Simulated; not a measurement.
# Dy4In2Ge4, r2SCAN: a self-consistent calculation at fixed positions

Program: an electronic-structure code (development build), plane waves with its own PAW datasets. The cell matches entry 4000652 of the Crystallography Open Database, at 0.998 times its volume per atom.

## Input

Lengths are in Å, energies in eV and positions fractional. Keys for the starting density, mixing and convergence are left out.

```yaml
crystal:
  lattice:
    - [7.29062211, 0.0, 0.0]
    - [0.0, 7.29062211, 0.0]
    - [0.0, 0.0, 4.16626963]
  atoms:
    - { symbol: Dy, position: [0.17813, 0.67813, 0.5], spin: 5.0 }
    - { symbol: Dy, position: [0.32187, 0.17813, 0.5], spin: -5.0 }
    - { symbol: Dy, position: [0.82187, 0.32187, 0.5], spin: 5.0 }
    - { symbol: Dy, position: [0.67813, 0.82187, 0.5], spin: -5.0 }
    - { symbol: In, position: [0.0, 0.0, 0.0] }
    - { symbol: In, position: [0.5, 0.5, 0.0] }
    - { symbol: Ge, position: [0.37847, 0.87847, 0.0] }
    - { symbol: Ge, position: [0.12153, 0.37847, 0.0] }
    - { symbol: Ge, position: [0.62153, 0.12153, 0.0] }
    - { symbol: Ge, position: [0.87847, 0.62153, 0.0] }
kpoints:
  mp_grid: { grid: [3, 3, 4], shift: [0.0, 0.0, 0.5] }
magnetization:
  spin_polarized: true
scf:
  occupations: { method: fermi_dirac }
hamiltonian:
  pseudopotentials: { kind: paw }
  xc: r2scan
basis:
  ecutwfc: 500
```

## Result

- Free energy: -70916.0384 eV per cell, -7091.6038 eV per atom (its zero depends on the PAW datasets)
- Energy extrapolated to zero smearing: -70915.7753 eV per cell
- Valence electrons: 162
- k-points at the start of the run: 18 (the crystal's symmetry wasn't imposed)
- Spin: collinear
- Total spin moment of the cell: about 0.0 μB

Electrons near each atom are the smooth valence density's integral over a sphere (radii in Å: Dy 1.40, In 1.40, Ge 1.40). The spheres may overlap, only waves up to 11 Å⁻¹ are summed, and the values aren't ionic charges. The spin moments are the program's own, from other spheres that don't overlap.

| Atom | Electrons | Spin moment, μB |
|---|---|---|
| Dy 1 | 17.84 | 4.67 |
| Dy 2 | 17.84 | -4.67 |
| Dy 3 | 17.84 | 4.67 |
| Dy 4 | 17.84 | -4.67 |
| In 5 | 11.43 | 0.00 |
| In 6 | 11.43 | 0.00 |
| Ge 7 | 13.17 | 0.01 |
| Ge 8 | 13.17 | -0.01 |
| Ge 9 | 13.17 | 0.01 |
| Ge 10 | 13.17 | -0.01 |

Long-wave Fourier components of the smooth valence density, as its integral over the cell times exp(-iG·r), in electrons:

| h k l | d, Å | Re | Im |
|---|---|---|---|
| 1 1 0 | 5.155 | -16.9 | 0.00 |
| 1 -1 0 | 5.155 | -16.9 | 0.00 |
| 0 0 1 | 4.166 | 3.40 | 0.00 |
| 0 2 0 | 3.645 | -15.8 | 0.00 |
| 2 0 0 | 3.645 | -15.8 | 0.00 |
| 1 2 0 | 3.260 | -9.31 | 0.00 |
| 1 -2 0 | 3.260 | 9.31 | 0.00 |
| 2 1 0 | 3.260 | 9.31 | 0.00 |
| 2 -1 0 | 3.260 | -9.31 | 0.00 |
| 1 1 1 | 3.240 | 5.08 | 0.00 |
| 1 1 -1 | 3.240 | 5.08 | 0.00 |
| 1 -1 1 | 3.240 | 5.08 | 0.00 |
| 1 -1 -1 | 3.240 | 5.08 | 0.00 |
| 0 2 1 | 2.743 | 44.5 | 0.00 |

This state isn't known to be the ground state. An open f shell has many self-consistent states, and a run often ends in a higher one.
